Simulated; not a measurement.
# YGe2Pt2, a composed functional: a self-consistent calculation at fixed positions

Program: an electronic-structure code (development build), plane waves with its own PAW datasets. The cell is a known structure type with other elements put in, at an estimated volume. It was generated, and needn't be a real material.

## Input

Lengths are in Å, energies in eV and positions fractional. Keys for the starting density, mixing and convergence are left out.

```yaml
crystal:
  lattice:
    - [0.0, 4.214528, 0.0]
    - [4.214528, 0.0, 0.0]
    - [2.107264, 2.107264, -5.242224]
  atoms:
    - { symbol: "Y", position: [0.0, 0.0, 0.0] }
    - { symbol: Ge, position: [0.378, 0.378, 0.244] }
    - { symbol: Ge, position: [0.622, 0.622, 0.756] }
    - { symbol: Pt, position: [0.75, 0.25, 0.5] }
    - { symbol: Pt, position: [0.25, 0.75, 0.5] }
kpoints:
  mp_grid: { grid: [3, 3, 2], shift: [0, 0, 0] }
magnetization:
  spin_polarized: false
scf:
  occupations: { method: cold, width: 0.0192 }
hamiltonian:
  pseudopotentials: { kind: paw }
  xc:
    exchange: pbe
    correlation: pbe
    exx: { coeff: 0.138, omega: 0.246 }
basis:
  ecutwfc: 420
```

## Result

The hybrid ran on the mesh above. Its free energy and density were then corrected to a 5×5×4 mesh, by adding the change that a PBE run showed between the two meshes.

- Free energy: -37493.5187 eV per cell, -7498.7037 eV per atom (its zero depends on the PAW datasets)
- Valence electrons: 75
- k-points at the start of the run: 8
- Spin: not polarised

Electrons near each atom are the smooth valence density's integral over a sphere (radii in Å: Y 1.40, Ge 1.40, Pt 1.40). The spheres may overlap, only waves up to 11 Å⁻¹ are summed, and the values aren't ionic charges.

| Atom | Electrons |
|---|---|
| Y 1 | 8.73 |
| Ge 2 | 13.33 |
| Ge 3 | 13.33 |
| Pt 4 | 17.24 |
| Pt 5 | 17.24 |

Long-wave Fourier components of the smooth valence density, as the integral over the cell of the density times exp(-iG·r), in electrons:

| h k l | d, Å | Re | Im |
|---|---|---|---|
| 0 0 1 | 5.242 | -21.1 | 0.00 |
| 0 1 0 | 3.910 | -9.14 | 0.00 |
| 0 1 1 | 3.910 | -9.12 | 0.00 |
| 1 0 0 | 3.910 | -9.14 | 0.00 |
| 1 0 1 | 3.910 | -9.12 | 0.00 |
| 1 1 1 | 2.980 | 2.66 | 0.00 |
| 1 -1 0 | 2.980 | 2.65 | 0.00 |
| 0 1 2 | 2.690 | 16.5 | 0.00 |
| 0 1 -1 | 2.690 | 16.5 | 0.00 |
| 1 0 2 | 2.690 | 16.5 | 0.00 |
| 1 0 -1 | 2.690 | 16.5 | 0.00 |
| 0 0 2 | 2.621 | 5.43 | 0.00 |
| 1 1 0 | 2.591 | 23.6 | 0.00 |
| 1 1 2 | 2.591 | 23.6 | 0.00 |

This state isn't known to be the ground state.
